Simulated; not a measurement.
# GaRu, HSE06: a self-consistent calculation at fixed positions

Program: an electronic-structure code (development build), plane waves with its own PAW datasets. The cell is a known structure type with other elements put in, then strained and with its atoms displaced. It was generated, and needn't be a real material.

## Input

Lengths are in Å, energies in eV and positions fractional. Keys for the starting density, mixing and convergence are left out.

```yaml
crystal:
  lattice:
    - [3.603664, 1.880051, 2.897214]
    - [-3.653338, 1.983341, 2.885461]
    - [0.064615, -4.057474, 3.02356]
  atoms:
    - { symbol: Ga, position: [0.247742, 0.205737, 0.266697] }
    - { symbol: Ru, position: [0.709038, 0.750515, 0.7913] }
kpoints:
  mp_grid: { grid: [2, 2, 2], shift: [0, 0, 0] }
magnetization:
  spin_polarized: false
scf:
  occupations: { method: cold, width: 0.011 }
hamiltonian:
  pseudopotentials: { kind: paw }
  xc: hse06
basis:
  ecutwfc: 420
```

## Result

The hybrid ran on the mesh above. Its free energy and density were then corrected to a 4×4×4 mesh, by adding the change that a PBE run showed between the two meshes.

- Free energy: -9655.1414 eV per cell, -4827.5707 eV per atom (its zero depends on the PAW datasets)
- Valence electrons: 29
- k-points at the start of the run: 8
- Spin: not polarised

Electrons near each atom are the smooth valence density's integral over a sphere (radii in Å: Ga 1.40, Ru 1.40). The spheres may overlap, only waves up to 11 Å⁻¹ are summed, and the values aren't ionic charges.

| Atom | Electrons |
|---|---|
| Ga 1 | 11.35 |
| Ru 2 | 14.49 |

Long-wave Fourier components of the smooth valence density, as the integral over the cell of the density times exp(-iG·r), in electrons:

| h k l | d, Å | Re | Im |
|---|---|---|---|
| 0 1 0 | 5.055 | 3.07 | 2.54 |
| 0 0 1 | 5.052 | 2.23 | 1.81 |
| 1 0 0 | 4.979 | -3.17 | 1.76 |
| 1 0 1 | 3.648 | -21.0 | 0.90 |
| 1 -1 0 | 3.627 | 20.1 | 0.34 |
| 0 1 1 | 3.609 | -20.4 | 1.21 |
| 0 1 -1 | 3.539 | 19.6 | 6.39 |
| 1 1 0 | 3.472 | -19.7 | -5.47 |
| 1 0 -1 | 3.453 | 19.0 | 6.53 |
| 1 -1 1 | 2.983 | -3.23 | 1.36 |
| 1 1 1 | 2.933 | -1.72 | -0.78 |
| 1 -1 -1 | 2.911 | 6.11 | 0.53 |
| 1 1 -1 | 2.795 | -1.11 | -0.11 |
| 0 2 0 | 2.527 | -15.0 | -4.28 |

A later search on this cell and these settings reached a state 197 meV per atom lower, so the state above isn't the ground state.
